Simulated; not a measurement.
# Y2P2O8, PBE: a self-consistent calculation at fixed positions

Program: an electronic-structure code (development build), plane waves with its own PAW datasets. The cell matches entry 1530427 of the Crystallography Open Database, at 1.027 times its volume per atom.

## Input

Lengths are in Å, energies in eV and positions fractional. Keys for the starting density, mixing and convergence are left out.

```yaml
crystal:
  lattice:
    - [-3.471422, 3.471422, 3.035583]
    - [3.471422, -3.471422, 3.035583]
    - [3.471422, 3.471422, -3.035583]
  atoms:
    - { symbol: "Y", position: [0.875, 0.125, 0.75] }
    - { symbol: "Y", position: [0.125, 0.875, 0.25] }
    - { symbol: P, position: [0.625, 0.375, 0.25] }
    - { symbol: P, position: [0.375, 0.625, 0.75] }
    - { symbol: O, position: [0.6398, 0.2147, 0.4251] }
    - { symbol: O, position: [0.2147, 0.2896, 0.5749] }
    - { symbol: O, position: [0.2896, 0.2147, 0.0749] }
    - { symbol: O, position: [0.2147, 0.6398, 0.9251] }
    - { symbol: O, position: [0.3602, 0.7853, 0.5749] }
    - { symbol: O, position: [0.7853, 0.3602, 0.0749] }
    - { symbol: O, position: [0.7104, 0.7853, 0.9251] }
    - { symbol: O, position: [0.7853, 0.7104, 0.4251] }
kpoints:
  mp_grid: { grid: [4, 4, 4], shift: [0.5, 0.5, 0.5] }
magnetization:
  spin_polarized: false
scf:
  occupations: { method: fermi_dirac }
  lower_state_search: "off"
hamiltonian:
  pseudopotentials: { kind: paw }
  xc: pbe
basis:
  ecutwfc: 420
```

## Result

- Free energy: -13764.6546 eV per cell, -1147.0545 eV per atom (its zero depends on the PAW datasets)
- Energy extrapolated to zero smearing: -13764.6546 eV per cell
- Valence electrons: 80
- k-points at the start of the run: 11
- Spin: not polarised

Electrons near each atom are the smooth valence density's integral over a sphere (radii in Å: Y 1.40, P 1.39, O 0.95). The spheres may overlap, only waves up to 11 Å⁻¹ are summed, and the values aren't ionic charges.

| Atom | Electrons |
|---|---|
| Y 1 | 8.89 |
| Y 2 | 8.89 |
| P 3 | 9.43 |
| P 4 | 9.43 |
| O 5 | 5.91 |
| O 6 | 5.91 |
| O 7 | 5.91 |
| O 8 | 5.91 |
| O 9 | 5.91 |
| O 10 | 5.91 |
| O 11 | 5.91 |
| O 12 | 5.91 |

Long-wave Fourier components of the smooth valence density, as its integral over the cell times exp(-iG·r), in electrons:

| h k l | d, Å | Re | Im |
|---|---|---|---|
| 0 1 0 | 4.570 | 1.70 | 0.00 |
| 0 1 -1 | 4.570 | -1.70 | 0.00 |
| 1 0 0 | 4.570 | 1.70 | 0.00 |
| 1 0 -1 | 4.570 | 1.70 | 0.00 |
| 1 -1 1 | 3.471 | -24.1 | 0.00 |
| 1 -1 -1 | 3.471 | 24.1 | 0.00 |
| 1 0 -2 | 2.764 | 4.75 | 0.00 |
| 1 -2 0 | 2.764 | 4.75 | 0.00 |
| 1 -2 1 | 2.764 | 4.75 | 0.00 |
| 2 -1 0 | 2.764 | 4.75 | 0.00 |
| 2 -1 -1 | 2.764 | -4.75 | 0.00 |
| 0 1 1 | 2.764 | -4.75 | 0.00 |
| 0 1 -2 | 2.764 | 4.75 | 0.00 |
| 1 0 1 | 2.764 | 4.75 | 0.00 |

This state isn't known to be the ground state.
